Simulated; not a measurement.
# Ni6C2, r2SCAN: a self-consistent calculation at fixed positions

Program: an electronic-structure code (development build), plane waves with its own PAW datasets. The cell is a slab in vacuum. It was generated, and needn't be a real material.

## Input

Lengths are in Å, energies in eV and positions fractional. Keys for the starting density, mixing and convergence are left out.

```yaml
crystal:
  lattice:
    - [4.96433, 0.0, 0.0]
    - [2.050418, -4.065089, 0.0]
    - [0.0, 0.0, 12.836324]
  atoms:
    - { symbol: Ni, position: [0.712034, 0.642784, 0.08122] }
    - { symbol: Ni, position: [0.466323, 0.770949, 0.289039] }
    - { symbol: Ni, position: [0.589587, 0.153152, 0.164731] }
    - { symbol: Ni, position: [0.229527, 0.215677, 0.028547] }
    - { symbol: Ni, position: [0.125528, 0.771844, 0.118738] }
    - { symbol: Ni, position: [0.074627, 0.301963, 0.216874] }
    - { symbol: C, position: [0.844311, 0.743242, 0.188353] }
    - { symbol: C, position: [0.525277, 0.390602, 0.049674] }
kpoints:
  mp_grid: { grid: [4, 5, 1], shift: [0.5, 0.0, 0.0] }
magnetization:
  spin_polarized: false
scf:
  occupations: { method: fermi_dirac, width: 0.0176 }
  lower_state_search: "off"
hamiltonian:
  pseudopotentials: { kind: paw }
  xc: r2scan
basis:
  ecutwfc: 500
```

## Result

- Free energy: -35565.7462 eV per cell, -4445.7183 eV per atom (its zero depends on the PAW datasets)
- Energy extrapolated to zero smearing: -35565.7432 eV per cell
- Valence electrons: 116
- k-points at the start of the run: 10
- Spin: not polarised

Electrons near each atom are the smooth valence density's integral over a sphere (radii in Å: Ni 1.38, C 1.06). The spheres may overlap, only waves up to 11 Å⁻¹ are summed, and the values aren't ionic charges.

| Atom | Electrons |
|---|---|
| Ni 1 | 18.60 |
| Ni 2 | 17.17 |
| Ni 3 | 18.57 |
| Ni 4 | 17.57 |
| Ni 5 | 18.19 |
| Ni 6 | 17.84 |
| C 7 | 4.50 |
| C 8 | 3.81 |

Long-wave Fourier components of the smooth valence density, as its integral over the cell times exp(-iG·r), in electrons:

| h k l | d, Å | Re | Im |
|---|---|---|---|
| 0 0 1 | 12.836 | 59.4 | -78.2 |
| 0 0 2 | 6.418 | -12.1 | -55.2 |
| 1 0 0 | 4.432 | -6.53 | -10.3 |
| 0 0 3 | 4.279 | -10.9 | -13.2 |
| 1 0 1 | 4.190 | 1.01 | 0.65 |
| 1 0 -1 | 4.190 | 7.59 | -10.7 |
| 0 1 0 | 4.065 | -0.75 | 1.34 |
| 1 1 0 | 4.035 | -21.9 | -15.5 |
| 0 1 1 | 3.875 | 2.36 | -7.92 |
| 0 1 -1 | 3.875 | -7.99 | -5.42 |
| 1 1 1 | 3.849 | -25.2 | 12.8 |
| 1 1 -1 | 3.849 | -3.85 | -8.09 |
| 1 0 2 | 3.647 | 8.13 | -11.9 |
| 1 0 -2 | 3.647 | 0.08 | 5.55 |

This state isn't known to be the ground state.
